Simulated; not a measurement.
# Ta2F6Ag2, r2SCAN: a self-consistent calculation at fixed positions

Program: an electronic-structure code (development build), plane waves with its own PAW datasets. The cell is a known structure type with other elements put in, at an estimated volume. It was generated, and needn't be a real material.

## Input

Lengths are in Å, energies in eV and positions fractional. Keys for the starting density, mixing and convergence are left out.

```yaml
crystal:
  lattice:
    - [5.810005, 0.0, 0.0]
    - [-2.905003, 5.031618, 0.0]
    - [0.0, -3.354408, 4.805118]
  atoms:
    - { symbol: Ta, position: [0.0, 0.0, 0.0] }
    - { symbol: Ta, position: [0.5, 0.0, 0.5] }
    - { symbol: F, position: [0.8108, 0.5117, 0.753] }
    - { symbol: F, position: [0.2413, 0.0521, 0.753] }
    - { symbol: F, position: [0.7009, 0.9422, 0.753] }
    - { symbol: F, position: [0.7413, 0.9422, 0.253] }
    - { symbol: F, position: [0.2009, 0.5117, 0.253] }
    - { symbol: F, position: [0.3108, 0.0521, 0.253] }
    - { symbol: Ag, position: [0.2492, 0.4984, 0.7476] }
    - { symbol: Ag, position: [0.7492, 0.4984, 0.2476] }
kpoints:
  mp_grid: { grid: [4, 4, 4], shift: [0.0, 0.0, 0.5] }
magnetization:
  spin_polarized: false
scf:
  occupations: { method: fermi_dirac, width: 0.1436 }
  lower_state_search: "off"
hamiltonian:
  pseudopotentials: { kind: paw }
  xc: r2scan
basis:
  ecutwfc: 500
```

## Result

- Free energy: -39952.9418 eV per cell, -3995.2942 eV per atom (its zero depends on the PAW datasets)
- Energy extrapolated to zero smearing: -39952.6082 eV per cell
- Valence electrons: 106
- k-points at the start of the run: 10
- Spin: not polarised

Electrons near each atom are the smooth valence density's integral over a sphere (radii in Å: Ta 1.40, F 0.96, Ag 1.40). The spheres may overlap, only waves up to 11 Å⁻¹ are summed, and the values aren't ionic charges.

| Atom | Electrons |
|---|---|
| Ta 1 | 11.29 |
| Ta 2 | 11.29 |
| F 3 | 6.78 |
| F 4 | 6.78 |
| F 5 | 6.78 |
| F 6 | 6.78 |
| F 7 | 6.78 |
| F 8 | 6.78 |
| Ag 9 | 17.92 |
| Ag 10 | 17.92 |

Long-wave Fourier components of the smooth valence density, as its integral over the cell times exp(-iG·r), in electrons:

| h k l | d, Å | Re | Im |
|---|---|---|---|
| 1 0 -1 | 4.126 | -2.30 | -0.99 |
| 1 -1 1 | 4.126 | -2.30 | 0.99 |
| 0 1 0 | 4.126 | -2.30 | 0.99 |
| 0 1 -2 | 2.930 | 28.2 | -2.05 |
| 1 0 1 | 2.930 | 28.2 | 2.05 |
| 1 -1 -1 | 2.930 | 28.2 | -2.05 |
| 2 -1 0 | 2.905 | 25.6 | 0.00 |
| 1 1 -1 | 2.905 | 25.6 | 0.00 |
| 1 -2 1 | 2.905 | 25.6 | 0.00 |
| 2 -1 1 | 2.486 | 12.6 | -0.25 |
| 2 -1 -1 | 2.486 | -12.6 | -0.25 |
| 1 1 0 | 2.486 | -12.6 | 0.25 |
| 1 1 -2 | 2.486 | 12.6 | 0.25 |
| 1 -2 0 | 2.486 | 12.6 | 0.25 |

This state isn't known to be the ground state.
